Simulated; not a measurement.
# O8Bi4Li4, r2SCAN: a self-consistent calculation at fixed positions

Program: an electronic-structure code (development build), plane waves with its own PAW datasets. The cell is strained, with displaced atoms. It was generated, and needn't be a real material.

## Input

Lengths are in Å, energies in eV and positions fractional. Keys for the starting density, mixing and convergence are left out.

```yaml
crystal:
  lattice:
    - [0.074195, -0.014028, 4.991457]
    - [0.035099, -5.15705, 0.014623]
    - [8.717757, 2.524737, -2.369062]
  atoms:
    - { symbol: O, position: [0.137187, 0.335855, 0.177776] }
    - { symbol: O, position: [0.950194, 0.746581, 0.845687] }
    - { symbol: O, position: [0.530452, 0.828709, 0.160253] }
    - { symbol: O, position: [0.408343, 0.135872, 0.830857] }
    - { symbol: O, position: [0.214773, 0.965664, 0.414981] }
    - { symbol: O, position: [0.778047, 0.049337, 0.56266] }
    - { symbol: O, position: [0.727072, 0.4624, 0.422627] }
    - { symbol: O, position: [0.241011, 0.515875, 0.546578] }
    - { symbol: Bi, position: [0.069139, 0.848224, 0.165496] }
    - { symbol: Bi, position: [0.904277, 0.160555, 0.818397] }
    - { symbol: Bi, position: [0.566609, 0.31167, 0.164911] }
    - { symbol: Bi, position: [0.430431, 0.649645, 0.794987] }
    - { symbol: Li, position: [0.521924, 0.221183, 0.49591] }
    - { symbol: Li, position: [0.034282, 0.789156, 0.498493] }
    - { symbol: Li, position: [0.509611, 0.762542, 0.511771] }
    - { symbol: Li, position: [0.994932, 0.214026, 0.495858] }
kpoints:
  mp_grid: { grid: [4, 4, 2], shift: [0.0, 0.0, 0.5] }
magnetization:
  spin_polarized: false
scf:
  occupations: { method: fermi_dirac, width: 0.0128 }
  lower_state_search: "off"
hamiltonian:
  pseudopotentials: { kind: paw }
  xc: r2scan
basis:
  ecutwfc: 500
```

## Result

- Free energy: -55013.8291 eV per cell, -3438.3643 eV per atom (its zero depends on the PAW datasets)
- Energy extrapolated to zero smearing: -55013.8291 eV per cell
- Valence electrons: 120
- k-points at the start of the run: 16
- Spin: not polarised

Electrons near each atom are the smooth valence density's integral over a sphere (radii in Å: O 0.95, Bi 1.40, Li 1.40). The spheres may overlap, only waves up to 11 Å⁻¹ are summed, and the values aren't ionic charges.

| Atom | Electrons |
|---|---|
| O 1 | 5.57 |
| O 2 | 5.57 |
| O 3 | 5.55 |
| O 4 | 5.55 |
| O 5 | 5.73 |
| O 6 | 5.74 |
| O 7 | 5.61 |
| O 8 | 5.62 |
| Bi 9 | 12.58 |
| Bi 10 | 12.63 |
| Bi 11 | 12.63 |
| Bi 12 | 12.58 |
| Li 13 | 4.58 |
| Li 14 | 4.45 |
| Li 15 | 3.76 |
| Li 16 | 4.83 |

Long-wave Fourier components of the smooth valence density, as the integral over the cell of the density times exp(-iG·r), in electrons:

| h k l | d, Å | Re | Im |
|---|---|---|---|
| 0 0 1 | 8.769 | 2.60 | -0.16 |
| 0 1 0 | 4.965 | 6.38 | -1.48 |
| 0 1 -1 | 4.929 | 4.37 | -0.03 |
| 1 0 0 | 4.838 | -0.52 | -2.89 |
| 1 0 -1 | 4.762 | 2.42 | -0.85 |
| 0 0 2 | 4.384 | -13.0 | -1.89 |
| 0 1 1 | 3.893 | 0.45 | 1.62 |
| 1 0 1 | 3.853 | -4.55 | -0.06 |
| 0 1 -2 | 3.841 | -0.11 | -2.08 |
| 1 0 -2 | 3.740 | 5.99 | -1.44 |
| 1 1 -1 | 3.595 | -1.25 | -0.41 |
| 1 -1 0 | 3.576 | 1.45 | -0.31 |
| 1 1 0 | 3.364 | 22.9 | 4.08 |
| 1 -1 1 | 3.326 | -19.6 | -3.55 |

This state isn't known to be the ground state.
